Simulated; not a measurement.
# Cr4Tb2Ge2Ni, PBE: a self-consistent calculation at fixed positions

Program: an electronic-structure code (development build), plane waves with its own PAW datasets. The cell is disordered. It was generated, and needn't be a real material.

## Input

Lengths are in Å, energies in eV and positions fractional. Keys for the starting density, mixing and convergence are left out.

```yaml
crystal:
  lattice:
    - [5.21692, -0.082274, 0.476488]
    - [0.224852, 5.464865, 0.810663]
    - [1.312227, 0.225685, 6.344154]
  atoms:
    - { symbol: Cr, position: [0.532927, 0.535726, 0.217495] }
    - { symbol: Cr, position: [0.959817, 0.384026, 0.396688] }
    - { symbol: Cr, position: [0.619073, 0.765166, 0.77577] }
    - { symbol: Cr, position: [0.636476, 0.077806, 0.345825] }
    - { symbol: Tb, position: [0.745997, 0.239112, 0.871669] }
    - { symbol: Tb, position: [0.121746, 0.867697, 0.417856] }
    - { symbol: Ge, position: [0.028458, 0.8019, 0.959525] }
    - { symbol: Ge, position: [0.289574, 0.130337, 0.69237] }
    - { symbol: Ni, position: [0.192832, 0.333648, 0.011553] }
kpoints:
  mp_grid: { grid: [4, 4, 3], shift: [0.0, 0.5, 0.0] }
magnetization:
  spin_polarized: false
scf:
  occupations: { method: fermi_dirac }
  lower_state_search: "off"
hamiltonian:
  pseudopotentials: { kind: paw }
  xc: pbe
basis:
  ecutwfc: 420
```

## Result

- Free energy: -47811.7969 eV per cell, -5312.4219 eV per atom (its zero depends on the PAW datasets)
- Energy extrapolated to zero smearing: -47810.9564 eV per cell
- Valence electrons: 140
- k-points at the start of the run: 24
- Spin: not polarised

Electrons near each atom are the smooth valence density's integral over a sphere (radii in Å: Cr 1.40, Tb 1.40, Ge 1.40, Ni 1.38). The spheres may overlap, only waves up to 11 Å⁻¹ are summed, and the values aren't ionic charges.

| Atom | Electrons |
|---|---|
| Cr 1 | 13.01 |
| Cr 2 | 13.15 |
| Cr 3 | 13.04 |
| Cr 4 | 13.25 |
| Tb 5 | 17.05 |
| Tb 6 | 17.01 |
| Ge 7 | 12.93 |
| Ge 8 | 13.19 |
| Ni 9 | 17.50 |

Long-wave Fourier components of the smooth valence density, as its integral over the cell times exp(-iG·r), in electrons:

| h k l | d, Å | Re | Im |
|---|---|---|---|
| 0 0 1 | 6.099 | 8.90 | -0.32 |
| 0 1 0 | 5.432 | 6.82 | -14.7 |
| 1 0 0 | 5.013 | 8.63 | -1.51 |
| 1 0 1 | 4.573 | -2.58 | -2.55 |
| 0 1 1 | 4.484 | -13.8 | 5.44 |
| 0 1 -1 | 3.731 | -16.9 | -20.2 |
| 1 1 1 | 3.730 | 6.05 | -2.55 |
| 1 -1 0 | 3.715 | 0.86 | -3.79 |
| 1 1 0 | 3.654 | 1.27 | -1.07 |
| 1 0 -1 | 3.420 | 1.94 | 3.01 |
| 1 -1 1 | 3.305 | 18.2 | 16.5 |
| 1 -1 -1 | 3.055 | 12.1 | 5.49 |
| 0 0 2 | 3.050 | 1.90 | 35.4 |
| 1 0 2 | 3.020 | 16.5 | -4.49 |

This state isn't known to be the ground state.
